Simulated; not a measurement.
# Mo2Ir4Sb6, r2SCAN: a self-consistent calculation at fixed positions

Program: an electronic-structure code (development build), plane waves with its own PAW datasets. The cell is a known structure type with other elements put in, then strained and with its atoms displaced. It was generated, and needn't be a real material.

## Input

Lengths are in Å, energies in eV and positions fractional. Keys for the starting density, mixing and convergence are left out.

```yaml
crystal:
  lattice:
    - [3.809583, -0.083721, -0.059046]
    - [-0.219879, 10.29873, 0.005587]
    - [-0.092906, 0.003347, 6.037867]
  atoms:
    - { symbol: Mo, position: [0.038541, 0.614046, 0.000286] }
    - { symbol: Mo, position: [0.016749, 0.381163, 0.486614] }
    - { symbol: Ir, position: [0.479642, 0.043071, 0.962006] }
    - { symbol: Ir, position: [0.469591, 0.962221, 0.52876] }
    - { symbol: Ir, position: [0.991651, 0.290678, 0.979909] }
    - { symbol: Ir, position: [0.00477, 0.718461, 0.52844] }
    - { symbol: Sb, position: [0.511659, 0.214286, 0.689043] }
    - { symbol: Sb, position: [0.502706, 0.793223, 0.185793] }
    - { symbol: Sb, position: [0.523059, 0.438732, 0.181101] }
    - { symbol: Sb, position: [0.507883, 0.578486, 0.651851] }
    - { symbol: Sb, position: [0.948646, 0.151754, 0.370754] }
    - { symbol: Sb, position: [0.999655, 0.889021, 0.872603] }
kpoints:
  mp_grid: { grid: [5, 2, 3], shift: [0.0, 0.0, 0.5] }
magnetization:
  spin_polarized: false
scf:
  occupations: { method: methfessel_paxton, width: 0.0486 }
  lower_state_search: "off"
hamiltonian:
  pseudopotentials: { kind: paw }
  xc: r2scan
basis:
  ecutwfc: 500
```

## Result

- Free energy: -96720.6173 eV per cell, -8060.0514 eV per atom (its zero depends on the PAW datasets)
- Energy extrapolated to zero smearing: -96720.6170 eV per cell
- Valence electrons: 186
- k-points at the start of the run: 16
- Spin: not polarised

Electrons near each atom are the smooth valence density's integral over a sphere (radii in Å: Mo 1.40, Ir 1.40, Sb 1.40). The spheres may overlap, only waves up to 11 Å⁻¹ are summed, and the values aren't ionic charges.

| Atom | Electrons |
|---|---|
| Mo 1 | 12.53 |
| Mo 2 | 12.78 |
| Ir 3 | 16.22 |
| Ir 4 | 15.91 |
| Ir 5 | 15.99 |
| Ir 6 | 16.09 |
| Sb 7 | 13.54 |
| Sb 8 | 13.25 |
| Sb 9 | 13.33 |
| Sb 10 | 13.40 |
| Sb 11 | 13.35 |
| Sb 12 | 13.41 |

Long-wave Fourier components of the smooth valence density, as its integral over the cell times exp(-iG·r), in electrons:

| h k l | d, Å | Re | Im |
|---|---|---|---|
| 0 1 0 | 10.291 | 4.79 | -1.84 |
| 0 0 1 | 6.036 | -1.74 | 8.48 |
| 0 1 1 | 5.207 | 1.07 | 4.99 |
| 0 1 -1 | 5.206 | 2.99 | -11.1 |
| 0 2 0 | 5.146 | -6.02 | 0.55 |
| 0 2 1 | 3.916 | 14.0 | 8.40 |
| 0 2 -1 | 3.916 | -5.77 | 3.86 |
| 1 0 0 | 3.806 | -2.28 | -0.58 |
| 1 -1 0 | 3.621 | -19.7 | 1.05 |
| 1 1 0 | 3.520 | -8.71 | -3.07 |
| 0 3 0 | 3.430 | 8.49 | 5.94 |
| 1 0 -1 | 3.265 | -1.52 | -0.62 |
| 1 0 1 | 3.175 | 4.64 | -2.44 |
| 1 -1 -1 | 3.146 | -21.6 | 0.32 |

This state isn't known to be the ground state.
